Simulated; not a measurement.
# Cu4F4, LDA with spin-orbit coupling: a self-consistent calculation at fixed positions

Program: an electronic-structure code (development build), plane waves with its own PAW datasets. The cell is a known structure type with other elements put in, at an estimated volume. It was generated, and needn't be a real material.

## Input

Lengths are in Å, energies in eV and positions fractional. Keys for the starting density, mixing and convergence are left out.

```yaml
crystal:
  lattice:
    - [3.37070685, 1.80717623, -5.34123997]
    - [2.4730537, -1.80717623, 0.0]
    - [1.57540054, 1.80717623, 5.34123997]
  atoms:
    - { symbol: Cu, position: [0.25, 0.0, 0.25], spin: 1, spin_axis: [0.26909, 0.30868, 0.91231] }
    - { symbol: Cu, position: [0.75, 0.0, 0.75], spin: 1, spin_axis: [0.26909, 0.30868, 0.91231] }
    - { symbol: Cu, position: [0.25, 0.5, 0.75], spin: 1, spin_axis: [0.26909, 0.30868, 0.91231] }
    - { symbol: Cu, position: [0.75, 0.5, 0.25], spin: 1, spin_axis: [0.26909, 0.30868, 0.91231] }
    - { symbol: F, position: [0.0842, 0.5816, 0.3342] }
    - { symbol: F, position: [0.5842, 0.5816, 0.8342] }
    - { symbol: F, position: [0.4158, 0.4184, 0.1658] }
    - { symbol: F, position: [0.9158, 0.4184, 0.6658] }
kpoints:
  mp_grid: { grid: [4, 6, 4], shift: [0.5, 0.0, 0.0] }
magnetization:
  noncollinear: true
  spin_orbit: true
scf:
  occupations: { method: fermi_dirac, width: 0.1463 }
hamiltonian:
  pseudopotentials: { kind: paw_fr }
  xc: lda
basis:
  ecutwfc: 420
```

## Result

- Free energy: -29394.1595 eV per cell, -3674.2699 eV per atom (its zero depends on the PAW datasets)
- Energy extrapolated to zero smearing: -29394.0555 eV per cell
- Valence electrons: 104
- k-points at the start of the run: 48
- Spin: spinor wavefunctions, with every site's spin moment under 0.01 μB

Electrons near each atom are the smooth valence density's integral over a sphere (radii in Å: Cu 1.40, F 0.96). The spheres may overlap, only waves up to 11 Å⁻¹ are summed, and the values aren't ionic charges.

| Atom | Electrons |
|---|---|
| Cu 1 | 18.56 |
| Cu 2 | 18.56 |
| Cu 3 | 18.56 |
| Cu 4 | 18.56 |
| F 5 | 6.68 |
| F 6 | 6.68 |
| F 7 | 6.68 |
| F 8 | 6.68 |

Long-wave Fourier components of the smooth valence density, as its integral over the cell times exp(-iG·r), in electrons:

| h k l | d, Å | Re | Im |
|---|---|---|---|
| 0 1 0 | 2.904 | -18.4 | 0.00 |
| 1 0 1 | 2.904 | -18.4 | 0.00 |
| 2 0 -2 | 2.671 | 35.0 | 0.00 |
| 1 1 -1 | 2.664 | 45.2 | 0.00 |
| 2 0 0 | 2.664 | -45.2 | 0.00 |
| 1 -1 -1 | 2.452 | 62.0 | 0.00 |
| 0 0 2 | 2.452 | -62.0 | 0.00 |
| 1 1 1 | 2.439 | -33.6 | 0.00 |
| 2 1 -2 | 2.070 | 14.3 | 0.00 |
| 3 0 -1 | 2.070 | 14.3 | 0.00 |
| 3 1 -1 | 1.971 | -61.0 | 0.00 |
| 2 -1 -2 | 1.876 | 12.8 | 0.00 |
| 1 0 -3 | 1.876 | 12.8 | 0.00 |
| 1 -1 1 | 1.807 | -35.0 | 0.00 |

This state isn't known to be the ground state.
